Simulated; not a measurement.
# V2Tl2Sb2, HSE06: a self-consistent calculation at fixed positions

Program: an electronic-structure code (development build), plane waves with its own PAW datasets. The cell is a known structure type with other elements put in, at an estimated volume. It was generated, and needn't be a real material.

## Input

Lengths are in Å, energies in eV and positions fractional. Keys for the starting density, mixing and convergence are left out.

```yaml
crystal:
  lattice:
    - [4.298727, 0.0, 0.0]
    - [0.0, 3.752857, 0.0]
    - [0.0, 0.0, 8.995484]
  atoms:
    - { symbol: V, position: [0.0, 0.5, 0.1148] }
    - { symbol: V, position: [0.5, 0.0, 0.8852] }
    - { symbol: Tl, position: [0.0, 0.0, 0.3279] }
    - { symbol: Tl, position: [0.5, 0.5, 0.6721] }
    - { symbol: Sb, position: [0.0, 0.0, 0.9542] }
    - { symbol: Sb, position: [0.5, 0.5, 0.0458] }
kpoints:
  mp_grid: { grid: [3, 3, 1], shift: [0, 0, 0] }
magnetization:
  spin_polarized: false
scf:
  occupations: { method: fermi_dirac }
hamiltonian:
  pseudopotentials: { kind: paw }
  xc: hse06
basis:
  ecutwfc: 420
```

## Result

The hybrid ran on the mesh above. Its free energy and density were then corrected to a 4×5×2 mesh, by adding the change that a PBE run showed between the two meshes.

- Free energy: -41683.8510 eV per cell, -6947.3085 eV per atom (its zero depends on the PAW datasets)
- Valence electrons: 82
- k-points at the start of the run: 4
- Spin: not polarised

Electrons near each atom are the smooth valence density's integral over a sphere (radii in Å: V 1.40, Tl 1.40, Sb 1.40). The spheres may overlap, only waves up to 11 Å⁻¹ are summed, and the values aren't ionic charges.

| Atom | Electrons |
|---|---|
| V 1 | 13.29 |
| V 2 | 13.29 |
| Tl 3 | 11.28 |
| Tl 4 | 11.28 |
| Sb 5 | 14.03 |
| Sb 6 | 14.03 |

Long-wave Fourier components of the smooth valence density, as its integral over the cell times exp(-iG·r), in electrons:

| h k l | d, Å | Re | Im |
|---|---|---|---|
| 0 0 1 | 8.995 | 34.0 | 0.00 |
| 0 0 2 | 4.498 | 11.4 | 0.00 |
| 1 0 1 | 3.879 | 0.00 | -22.2 |
| 1 0 -1 | 3.879 | 0.00 | 22.2 |
| 0 1 1 | 3.463 | 0.00 | 4.02 |
| 0 1 -1 | 3.463 | 0.00 | -4.02 |
| 1 0 2 | 3.108 | 0.00 | 4.72 |
| 1 0 -2 | 3.108 | 0.00 | -4.72 |
| 0 0 3 | 2.998 | 16.1 | 0.00 |
| 0 1 2 | 2.881 | 0.00 | 36.3 |
| 0 1 -2 | 2.881 | 0.00 | -36.3 |
| 1 1 0 | 2.827 | 13.7 | 0.00 |
| 1 -1 0 | 2.827 | 13.7 | 0.00 |
| 1 1 1 | 2.697 | -1.85 | 0.00 |

This state isn't known to be the ground state.
